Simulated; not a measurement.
# CaAs2O6, LDA with spin-orbit coupling: a self-consistent calculation at fixed positions

Program: an electronic-structure code (development build), plane waves with its own PAW datasets. The cell is a known structure type with other elements put in, at an estimated volume. It was generated, and needn't be a real material.

## Input

Lengths are in Å, energies in eV and positions fractional. Keys for the starting density, mixing and convergence are left out.

```yaml
crystal:
  lattice:
    - [4.860321, 0.0, 0.0]
    - [-2.430161, 4.209165, 0.0]
    - [0.0, 0.0, 4.995703]
  atoms:
    - { symbol: Ca, position: [0.0, 0.0, 0.0] }
    - { symbol: As, position: [0.3333, 0.6667, 0.5] }
    - { symbol: As, position: [0.6667, 0.3333, 0.5] }
    - { symbol: O, position: [0.38, 0.0, 0.2955] }
    - { symbol: O, position: [0.0, 0.38, 0.2955] }
    - { symbol: O, position: [0.62, 0.62, 0.2955] }
    - { symbol: O, position: [0.0, 0.62, 0.7045] }
    - { symbol: O, position: [0.62, 0.0, 0.7045] }
    - { symbol: O, position: [0.38, 0.38, 0.7045] }
kpoints:
  mp_grid: { grid: [4, 4, 4], shift: [0.0, 0.0, 0.0] }
magnetization:
  noncollinear: true
  spin_orbit: true
scf:
  occupations: { method: fermi_dirac }
hamiltonian:
  pseudopotentials: { kind: paw_fr }
  xc: lda
basis:
  ecutwfc: 420
```

## Result

- Free energy: -14653.3948 eV per cell, -1628.1550 eV per atom (its zero depends on the PAW datasets)
- Energy extrapolated to zero smearing: -14653.3948 eV per cell
- Valence electrons: 76
- k-points at the start of the run: 24
- Spin: spinor wavefunctions, with every site's spin moment under 0.01 μB

Electrons near each atom are the smooth valence density's integral over a sphere (radii in Å: Ca 1.40, As 1.40, O 0.95). The spheres may overlap, only waves up to 11 Å⁻¹ are summed, and the values aren't ionic charges.

| Atom | Electrons |
|---|---|
| Ca 1 | 8.55 |
| As 2 | 16.34 |
| As 3 | 16.34 |
| O 4 | 5.79 |
| O 5 | 5.79 |
| O 6 | 5.79 |
| O 7 | 5.79 |
| O 8 | 5.79 |
| O 9 | 5.79 |

Long-wave Fourier components of the smooth valence density, as its integral over the cell times exp(-iG·r), in electrons:

| h k l | d, Å | Re | Im |
|---|---|---|---|
| 0 0 1 | 4.996 | -26.3 | 0.00 |
| 0 1 0 | 4.209 | -9.29 | 0.00 |
| 1 0 0 | 4.209 | -9.29 | 0.00 |
| 1 -1 0 | 4.209 | -9.30 | 0.00 |
| 0 1 1 | 3.219 | 17.3 | 0.00 |
| 0 1 -1 | 3.219 | 17.3 | 0.00 |
| 1 0 1 | 3.219 | 17.3 | 0.00 |
| 1 0 -1 | 3.219 | 17.3 | 0.00 |
| 1 -1 1 | 3.219 | 17.3 | 0.00 |
| 1 -1 -1 | 3.219 | 17.3 | 0.00 |
| 0 0 2 | 2.498 | 2.59 | 0.00 |
| 1 1 0 | 2.430 | 11.0 | 0.00 |
| 1 -2 0 | 2.430 | 11.0 | 0.00 |
| 2 -1 0 | 2.430 | 11.0 | 0.00 |

This state isn't known to be the ground state.
